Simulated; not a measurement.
# OClK3, PBE: a self-consistent calculation at fixed positions

Program: an electronic-structure code (development build), plane waves with its own PAW datasets. The cell is a known structure type with other elements put in, at an estimated volume. It was generated, and needn't be a real material.

## Input

Lengths are in Å, energies in eV and positions fractional. Keys for the starting density, mixing and convergence are left out.

```yaml
crystal:
  lattice:
    - [5.123779, 0.0, 0.0]
    - [0.0, 5.123779, 0.0]
    - [0.0, 0.0, 5.123779]
  atoms:
    - { symbol: O, position: [0.0, 0.0, 0.0] }
    - { symbol: Cl, position: [0.5, 0.5, 0.5] }
    - { symbol: K, position: [0.5, 0.0, 0.0] }
    - { symbol: K, position: [0.0, 0.5, 0.0] }
    - { symbol: K, position: [0.0, 0.0, 0.5] }
kpoints:
  mp_grid: { grid: [4, 4, 4], shift: [0.0, 0.0, 0.0] }
magnetization:
  spin_polarized: false
scf:
  occupations: { method: gaussian, width: 0.0402 }
  lower_state_search: "off"
hamiltonian:
  pseudopotentials: { kind: paw }
  xc: pbe
basis:
  ecutwfc: 420
```

## Result

- Free energy: -6264.6913 eV per cell, -1252.9383 eV per atom (its zero depends on the PAW datasets)
- Energy extrapolated to zero smearing: -6264.6913 eV per cell
- Valence electrons: 40
- k-points at the start of the run: 10
- Spin: not polarised

Electrons near each atom are the smooth valence density's integral over a sphere (radii in Å: O 0.95, Cl 1.28, K 1.40). The spheres may overlap, only waves up to 11 Å⁻¹ are summed, and the values aren't ionic charges.

| Atom | Electrons |
|---|---|
| O 1 | 5.58 |
| Cl 2 | 6.18 |
| K 3 | 7.90 |
| K 4 | 7.90 |
| K 5 | 7.90 |

Long-wave Fourier components of the smooth valence density, as its integral over the cell times exp(-iG·r), in electrons:

| h k l | d, Å | Re | Im |
|---|---|---|---|
| 0 0 1 | 5.124 | 7.31 | 0.00 |
| 0 1 0 | 5.124 | 7.31 | 0.00 |
| 1 0 0 | 5.124 | 7.31 | 0.00 |
| 0 1 1 | 3.623 | 3.91 | 0.00 |
| 0 1 -1 | 3.623 | 3.91 | 0.00 |
| 1 0 1 | 3.623 | 3.91 | 0.00 |
| 1 0 -1 | 3.623 | 3.91 | 0.00 |
| 1 1 0 | 3.623 | 3.91 | 0.00 |
| 1 -1 0 | 3.623 | 3.91 | 0.00 |
| 1 1 1 | 2.958 | -14.0 | 0.00 |
| 1 1 -1 | 2.958 | -14.0 | 0.00 |
| 1 -1 1 | 2.958 | -14.0 | 0.00 |
| 1 -1 -1 | 2.958 | -14.0 | 0.00 |
| 0 0 2 | 2.562 | 19.6 | 0.00 |

This state isn't known to be the ground state.
